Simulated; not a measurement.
# I3CsSnBr, PBE: a self-consistent calculation at fixed positions

Program: an electronic-structure code (development build), plane waves with its own PAW datasets. The cell is a crystal's, with a point defect. It was generated, and needn't be a real material.

## Input

Lengths are in Å, energies in eV and positions fractional. Keys for the starting density, mixing and convergence are left out.

```yaml
crystal:
  lattice:
    - [4.540462, 2.603943, 3.867753]
    - [-4.309216, 2.483747, 3.676499]
    - [0.01153, -4.970165, 3.691939]
  atoms:
    - { symbol: I, position: [0.50303, 0.995873, 0.506995] }
    - { symbol: I, position: [0.502781, 0.49482, 0.996637] }
    - { symbol: I, position: [0.990993, 0.52089, 0.510597] }
    - { symbol: Cs, position: [0.017056, 0.998363, 0.009014] }
    - { symbol: Sn, position: [0.539229, 0.527447, 0.537916] }
    - { symbol: Br, position: [0.217326, 0.796319, 0.47779] }
kpoints:
  mp_grid: { grid: [3, 3, 3], shift: [0.0, 0.0, 0.0] }
magnetization:
  spin_polarized: false
scf:
  occupations: { method: fermi_dirac }
  lower_state_search: "off"
hamiltonian:
  pseudopotentials: { kind: paw }
  xc: pbe
basis:
  ecutwfc: 420
```

## Result

- Free energy: -37015.3158 eV per cell, -6169.2193 eV per atom (its zero depends on the PAW datasets)
- Energy extrapolated to zero smearing: -37015.2664 eV per cell
- Valence electrons: 81
- k-points at the start of the run: 14
- Spin: not polarised

Electrons near each atom are the smooth valence density's integral over a sphere (radii in Å: I 1.40, Cs 1.40, Sn 1.40, Br 1.40). The spheres may overlap, only waves up to 11 Å⁻¹ are summed, and the values aren't ionic charges.

| Atom | Electrons |
|---|---|
| I 1 | 15.34 |
| I 2 | 15.11 |
| I 3 | 15.34 |
| Cs 4 | 6.68 |
| Sn 5 | 12.22 |
| Br 6 | 6.77 |

Long-wave Fourier components of the smooth valence density, as its integral over the cell times exp(-iG·r), in electrons:

| h k l | d, Å | Re | Im |
|---|---|---|---|
| 1 0 0 | 6.502 | -18.9 | -1.92 |
| 0 0 1 | 6.185 | -25.4 | 3.60 |
| 0 1 0 | 6.180 | -18.3 | 9.25 |
| 1 0 1 | 4.559 | -0.33 | -2.21 |
| 1 1 0 | 4.541 | 6.46 | -4.13 |
| 0 1 1 | 4.438 | 0.71 | -11.9 |
| 1 -1 0 | 4.420 | -1.30 | -6.08 |
| 1 0 -1 | 4.408 | 2.26 | 3.37 |
| 0 1 -1 | 4.308 | 0.47 | -4.88 |
| 1 1 1 | 3.742 | 28.4 | 3.26 |
| 1 -1 1 | 3.599 | 32.8 | 4.39 |
| 1 -1 -1 | 3.594 | 32.7 | 1.63 |
| 1 1 -1 | 3.583 | 26.0 | 2.78 |
| 2 0 0 | 3.251 | 40.4 | -5.70 |

This state isn't known to be the ground state.
